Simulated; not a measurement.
# Ce4Cu4Mg2, r2SCAN: a self-consistent calculation at fixed positions

Program: an electronic-structure code (development build), plane waves with its own PAW datasets. The cell is a slab in vacuum. It was generated, and needn't be a real material.

## Input

Lengths are in Å, energies in eV and positions fractional. Keys for the starting density, mixing and convergence are left out.

```yaml
crystal:
  lattice:
    - [17.502195, 0.0, 0.0]
    - [-0.02367, 3.855177, 0.0]
    - [0.0, 0.0, 19.77198187]
  atoms:
    - { symbol: Ce, position: [0.892489, 0.495646, 0.51150489] }
    - { symbol: Ce, position: [0.452744, 0.508883, 0.53635782] }
    - { symbol: Ce, position: [0.691016, 0.529461, 0.57009874] }
    - { symbol: Ce, position: [0.119685, 0.467966, 0.53970288] }
    - { symbol: Cu, position: [0.011258, 0.05254, 0.4676718] }
    - { symbol: Cu, position: [0.41759, 0.039261, 0.42990126] }
    - { symbol: Cu, position: [0.174661, 0.986985, 0.43162039] }
    - { symbol: Cu, position: [0.769318, 0.036942, 0.47499151] }
    - { symbol: Mg, position: [0.291663, 0.008237, 0.54413547] }
    - { symbol: Mg, position: [0.587903, 0.998056, 0.44846839] }
kpoints:
  mp_grid: { grid: [1, 5, 1], shift: [0.5, 0.5, 0.0] }
magnetization:
  spin_polarized: false
scf:
  occupations: { method: fermi_dirac, width: 0.027 }
  lower_state_search: standard
hamiltonian:
  pseudopotentials: { kind: paw }
  xc: r2scan
efield:
  axis: 3
  dipole_correction: true
basis:
  ecutwfc: 500
```

## Result

- Free energy: -56724.6581 eV per cell, -5672.4658 eV per atom (its zero depends on the PAW datasets)
- Energy extrapolated to zero smearing: -56724.5970 eV per cell
- Valence electrons: 144
- k-points at the start of the run: 3
- Spin: not polarised

Electrons near each atom are the smooth valence density's integral over a sphere (radii in Å: Ce 1.40, Cu 1.40, Mg 1.40). The spheres may overlap, only waves up to 11 Å⁻¹ are summed, and the values aren't ionic charges.

| Atom | Electrons |
|---|---|
| Ce 1 | 9.25 |
| Ce 2 | 9.25 |
| Ce 3 | 9.24 |
| Ce 4 | 9.24 |
| Cu 5 | 18.33 |
| Cu 6 | 18.21 |
| Cu 7 | 18.14 |
| Cu 8 | 18.32 |
| Mg 9 | 8.77 |
| Mg 10 | 8.71 |

Long-wave Fourier components of the smooth valence density, as its integral over the cell times exp(-iG·r), in electrons:

| h k l | d, Å | Re | Im |
|---|---|---|---|
| 0 0 1 | 19.772 | -135 | -11.8 |
| 1 0 0 | 17.502 | 4.62 | -6.33 |
| 1 0 1 | 13.105 | -12.2 | 4.44 |
| 1 0 -1 | 13.105 | 0.51 | 5.13 |
| 0 0 2 | 9.886 | 111 | 22.3 |
| 2 0 0 | 8.751 | -1.05 | -2.33 |
| 1 0 2 | 8.608 | 19.2 | 0.56 |
| 1 0 -2 | 8.608 | -1.06 | -1.37 |
| 2 0 1 | 8.002 | 0.74 | -3.52 |
| 2 0 -1 | 8.002 | 0.48 | 6.42 |
| 0 0 3 | 6.591 | -77.7 | -29.8 |
| 2 0 2 | 6.553 | 0.81 | 9.65 |
| 2 0 -2 | 6.553 | 0.14 | -7.86 |
| 1 0 3 | 6.168 | -22.9 | -8.11 |

This state isn't known to be the ground state.
